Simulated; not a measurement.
# TlAu2H2, a composed functional: a self-consistent calculation at fixed positions

Program: an electronic-structure code (development build), plane waves with its own PAW datasets. The cell is a known structure type with other elements put in, at an estimated volume. It was generated, and needn't be a real material.

## Input

Lengths are in Å, energies in eV and positions fractional. Keys for the starting density, mixing and convergence are left out.

```yaml
crystal:
  lattice:
    - [3.944889, 0.0, 0.0]
    - [-1.972444, 3.416376, 0.0]
    - [0.0, 0.0, 5.811103]
  atoms:
    - { symbol: Tl, position: [0.0, 0.0, 0.0] }
    - { symbol: Au, position: [0.3333, 0.6667, 0.2153] }
    - { symbol: Au, position: [0.6667, 0.3333, 0.7847] }
    - { symbol: H, position: [0.3333, 0.6667, 0.4537] }
    - { symbol: H, position: [0.6667, 0.3333, 0.5463] }
kpoints:
  mp_grid: { grid: [5, 5, 3], shift: [0.0, 0.0, 0.0] }
magnetization:
  spin_polarized: false
scf:
  occupations: { method: fermi_dirac }
  lower_state_search: "off"
hamiltonian:
  pseudopotentials: { kind: paw }
  xc: { exchange: { rpw86: 0.74, rpbe: 0.26 }, correlation: pbe }
basis:
  ecutwfc: 420
```

## Result

- Free energy: -37960.1680 eV per cell, -7592.0336 eV per atom (its zero depends on the PAW datasets)
- Energy extrapolated to zero smearing: -37960.1372 eV per cell
- Valence electrons: 53
- k-points at the start of the run: 24
- Spin: not polarised

Electrons near each atom are the smooth valence density's integral over a sphere (radii in Å: Tl 1.40, Au 1.40, H 0.66). The spheres may overlap, only waves up to 11 Å⁻¹ are summed, and the values aren't ionic charges.

| Atom | Electrons |
|---|---|
| Tl 1 | 11.75 |
| Au 2 | 18.28 |
| Au 3 | 18.28 |
| H 4 | 0.90 |
| H 5 | 0.90 |

Long-wave Fourier components of the smooth valence density, as its integral over the cell times exp(-iG·r), in electrons:

| h k l | d, Å | Re | Im |
|---|---|---|---|
| 0 0 1 | 5.811 | 16.0 | 0.00 |
| 0 1 0 | 3.416 | -5.85 | 0.00 |
| 1 0 0 | 3.416 | -5.85 | 0.00 |
| 1 -1 0 | 3.416 | -5.86 | 0.00 |
| 0 1 1 | 2.945 | 24.7 | 0.00 |
| 0 1 -1 | 2.945 | -14.9 | 0.00 |
| 1 0 1 | 2.945 | -14.9 | 0.00 |
| 1 0 -1 | 2.945 | 24.7 | 0.00 |
| 1 -1 1 | 2.945 | 24.6 | 0.00 |
| 1 -1 -1 | 2.945 | -14.9 | 0.00 |
| 0 0 2 | 2.906 | -12.9 | 0.00 |
| 0 1 2 | 2.213 | 17.2 | 0.00 |
| 0 1 -2 | 2.213 | 6.16 | 0.00 |
| 1 0 2 | 2.213 | 6.16 | 0.00 |

This state isn't known to be the ground state.
